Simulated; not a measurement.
# Cr4Cs4O4, PBE +U: a self-consistent calculation at fixed positions

Program: an electronic-structure code (development build), plane waves with its own PAW datasets. The cell is a known structure type with other elements put in, then strained and with its atoms displaced. It was generated, and needn't be a real material.

## Input

Lengths are in Å, energies in eV and positions fractional. Keys for the starting density, mixing and convergence are left out.

```yaml
crystal:
  lattice:
    - [-0.146055, 0.00958, 5.663458]
    - [4.87722, -4.934644, 2.702454]
    - [5.125337, 5.036706, -2.94509]
  atoms:
    - { symbol: Cr, position: [0.41212, 0.197737, 0.509384] }
    - { symbol: Cr, position: [0.411887, 0.479951, 0.810229] }
    - { symbol: Cr, position: [0.115577, 0.809417, 0.496757] }
    - { symbol: Cr, position: [0.097906, 0.512761, 0.207806] }
    - { symbol: Cs, position: [0.737828, 0.192606, 0.174587] }
    - { symbol: Cs, position: [0.079481, 0.201294, 0.802912] }
    - { symbol: Cs, position: [0.766388, 0.782096, 0.81376] }
    - { symbol: Cs, position: [0.416565, 0.811959, 0.180443] }
    - { symbol: O, position: [0.216958, 0.202775, 0.175753] }
    - { symbol: O, position: [0.562558, 0.212767, 0.822194] }
    - { symbol: O, position: [0.252511, 0.819124, 0.813405] }
    - { symbol: O, position: [0.950926, 0.810095, 0.197089] }
kpoints:
  mp_grid: { grid: [4, 3, 3], shift: [0.0, 0.0, 0.5] }
magnetization:
  spin_polarized: true
scf:
  occupations: { method: fermi_dirac }
hamiltonian:
  pseudopotentials: { kind: paw }
  xc: pbe
  hubbard:
    projectors: all-electron-ortho-atomic
    sites:
      - { species: Cr, l: d, u_eff: 1.9 }
      - { species: O, l: p, u_eff: 5.51 }
basis:
  ecutwfc: 420
```

## Result

- Free energy: -38449.2206 eV per cell, -3204.1017 eV per atom (its zero depends on the PAW datasets)
- Energy extrapolated to zero smearing: -38449.2188 eV per cell
- Valence electrons: 116
- k-points at the start of the run: 19
- Spin: collinear
- Total spin moment of the cell: about 0.0 μB

Electrons near each atom are the smooth valence density's integral over a sphere (radii in Å: Cr 1.40, Cs 1.40, O 0.95). The spheres may overlap, only waves up to 11 Å⁻¹ are summed, and the values aren't ionic charges. The spin moments are the program's own, from other spheres that don't overlap.

| Atom | Electrons | Spin moment, μB |
|---|---|---|
| Cr 1 | 12.81 | -3.59 |
| Cr 2 | 13.22 | 3.05 |
| Cr 3 | 12.90 | -3.44 |
| Cr 4 | 13.00 | 3.35 |
| Cs 5 | 6.78 | 0.01 |
| Cs 6 | 6.76 | 0.00 |
| Cs 7 | 6.74 | 0.01 |
| Cs 8 | 6.76 | 0.00 |
| O 9 | 5.64 | 0.03 |
| O 10 | 5.75 | 0.03 |
| O 11 | 5.64 | 0.02 |
| O 12 | 5.70 | 0.01 |

Long-wave Fourier components of the smooth valence density, as its integral over the cell times exp(-iG·r), in electrons:

| h k l | d, Å | Re | Im |
|---|---|---|---|
| 0 0 1 | 7.134 | 3.56 | 0.39 |
| 0 1 0 | 6.989 | 0.01 | -1.21 |
| 1 0 -1 | 5.033 | 0.33 | 29.5 |
| 0 1 1 | 4.996 | -5.96 | -1.66 |
| 0 1 -1 | 4.990 | -13.0 | -0.48 |
| 1 0 0 | 4.931 | -0.15 | -28.5 |
| 1 1 -1 | 4.914 | -0.93 | -23.1 |
| 1 1 0 | 4.821 | 2.39 | 26.5 |
| 1 0 -2 | 3.601 | -3.53 | 9.61 |
| 1 -1 -1 | 3.570 | -1.19 | 5.39 |
| 0 0 2 | 3.567 | -20.9 | 0.48 |
| 1 1 -2 | 3.555 | 3.60 | -10.9 |
| 1 -1 0 | 3.531 | -0.27 | -13.9 |
| 0 2 0 | 3.495 | -24.1 | 3.30 |

This state isn't known to be the ground state.
